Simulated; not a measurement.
# B26F13, a composed functional: a self-consistent calculation at fixed positions

Program: an electronic-structure code (development build), plane waves with its own PAW datasets. The cell is a slab in vacuum. It was generated, and needn't be a real material.

## Input

Lengths are in Å, energies in eV and positions fractional. Keys for the starting density, mixing and convergence are left out.

```yaml
crystal:
  lattice:
    - [3.108182, 0.0, 0.0]
    - [-0.001649, 2.904818, 0.0]
    - [0.0, 0.0, 41.368348]
  atoms:
    - { symbol: B, position: [0.506293, 0.407865, 0.009599] }
    - { symbol: B, position: [0.500437, 0.930956, 0.070201] }
    - { symbol: B, position: [0.488598, 0.412122, 0.132014] }
    - { symbol: B, position: [0.503043, 0.906755, 0.192405] }
    - { symbol: B, position: [0.483162, 0.423177, 0.25414] }
    - { symbol: B, position: [0.512375, 0.921541, 0.312811] }
    - { symbol: B, position: [0.50279, 0.439948, 0.373763] }
    - { symbol: B, position: [0.492717, 0.905534, 0.435098] }
    - { symbol: B, position: [0.498596, 0.403933, 0.495973] }
    - { symbol: B, position: [0.499074, 0.924359, 0.55769] }
    - { symbol: B, position: [0.465106, 0.406101, 0.616828] }
    - { symbol: B, position: [0.50435, 0.899488, 0.679407] }
    - { symbol: B, position: [0.485919, 0.407256, 0.73964] }
    - { symbol: B, position: [0.492894, 0.917803, 0.028784] }
    - { symbol: B, position: [0.484793, 0.412612, 0.092107] }
    - { symbol: B, position: [0.481659, 0.90756, 0.151639] }
    - { symbol: B, position: [0.493944, 0.416756, 0.212358] }
    - { symbol: B, position: [0.483034, 0.902588, 0.274825] }
    - { symbol: B, position: [0.497326, 0.42167, 0.334382] }
    - { symbol: B, position: [0.503293, 0.888184, 0.394226] }
    - { symbol: B, position: [0.496035, 0.398681, 0.45425] }
    - { symbol: B, position: [0.486554, 0.910112, 0.517418] }
    - { symbol: B, position: [0.473458, 0.382035, 0.57616] }
    - { symbol: B, position: [0.477508, 0.923409, 0.639262] }
    - { symbol: B, position: [0.487196, 0.382606, 0.69933] }
    - { symbol: B, position: [0.488883, 0.891085, 0.759343] }
    - { symbol: F, position: [0.008789, 0.41428, 0.050062] }
    - { symbol: F, position: [0.00081, 0.913705, 0.11279] }
    - { symbol: F, position: [0.988285, 0.408057, 0.1719] }
    - { symbol: F, position: [0.005845, 0.924478, 0.23421] }
    - { symbol: F, position: [0.992996, 0.412625, 0.293997] }
    - { symbol: F, position: [0.995088, 0.909001, 0.35446] }
    - { symbol: F, position: [0.993714, 0.383624, 0.41573] }
    - { symbol: F, position: [0.982206, 0.901155, 0.475126] }
    - { symbol: F, position: [0.987305, 0.373061, 0.535558] }
    - { symbol: F, position: [0.97772, 0.926028, 0.597635] }
    - { symbol: F, position: [0.983782, 0.397721, 0.657269] }
    - { symbol: F, position: [0.977203, 0.895285, 0.71936] }
    - { symbol: F, position: [0.966344, 0.413752, 0.778425] }
kpoints:
  mp_grid: { grid: [6, 6, 1], shift: [0.5, 0.5, 0.0] }
magnetization:
  spin_polarized: false
scf:
  occupations: { method: cold, width: 0.1795 }
  lower_state_search: "off"
hamiltonian:
  pseudopotentials: { kind: paw }
  xc: { exchange: r2scan, correlation: pbe }
basis:
  ecutwfc: 500
```

## Result

- Free energy: -14534.1588 eV per cell, -372.6707 eV per atom (its zero depends on the PAW datasets)
- Energy extrapolated to zero smearing: -14534.1559 eV per cell
- Valence electrons: 169
- k-points at the start of the run: 18
- Spin: not polarised

Electrons near each atom are the smooth valence density's integral over a sphere (radii in Å: B 1.15, F 0.96). The spheres may overlap, only waves up to 11 Å⁻¹ are summed, and the values aren't ionic charges.

| Atom | Electrons |
|---|---|
| B 1 | 2.75 |
| B 2 | 3.01 |
| B 3 | 3.22 |
| B 4 | 3.13 |
| B 5 | 3.06 |
| B 6 | 3.21 |
| B 7 | 3.24 |
| B 8 | 3.18 |
| B 9 | 3.02 |
| B 10 | 3.28 |
| B 11 | 3.02 |
| B 12 | 3.18 |
| B 13 | 3.21 |
| B 14 | 3.21 |
| B 15 | 3.10 |
| B 16 | 3.15 |
| B 17 | 3.09 |
| B 18 | 3.27 |
| B 19 | 3.13 |
| B 20 | 3.14 |
| B 21 | 3.15 |
| B 22 | 3.08 |
| B 23 | 3.26 |
| B 24 | 3.06 |
| B 25 | 3.18 |
| B 26 | 2.64 |
| F 27 | 6.68 |
| F 28 | 6.70 |
| F 29 | 6.70 |
| F 30 | 6.69 |
| F 31 | 6.70 |
| F 32 | 6.70 |
| F 33 | 6.70 |
| F 34 | 6.70 |
| F 35 | 6.70 |
| F 36 | 6.70 |
| F 37 | 6.70 |
| F 38 | 6.71 |
| F 39 | 6.64 |

Long-wave Fourier components of the smooth valence density, as its integral over the cell times exp(-iG·r), in electrons:

| h k l | d, Å | Re | Im |
|---|---|---|---|
| 0 0 1 | 41.368 | -34.1 | -24.3 |
| 0 0 2 | 20.684 | -10.8 | -30.6 |
| 0 0 3 | 13.789 | 5.97 | -19.7 |
| 0 0 4 | 10.342 | 6.40 | -4.77 |
| 0 0 5 | 8.274 | -2.21 | 0.74 |
| 0 0 6 | 6.895 | -6.54 | -3.00 |
| 0 0 7 | 5.910 | -2.35 | -8.74 |
| 0 0 8 | 5.171 | 1.69 | -7.42 |
| 0 0 9 | 4.596 | 1.28 | -2.07 |
| 0 0 10 | 4.137 | -3.44 | -0.43 |
| 0 0 11 | 3.761 | -4.55 | -0.49 |
| 0 0 12 | 3.447 | -5.64 | -3.70 |
| 0 0 13 | 3.182 | -3.51 | -2.80 |
| 1 0 0 | 3.108 | 32.1 | 2.81 |

This state isn't known to be the ground state.
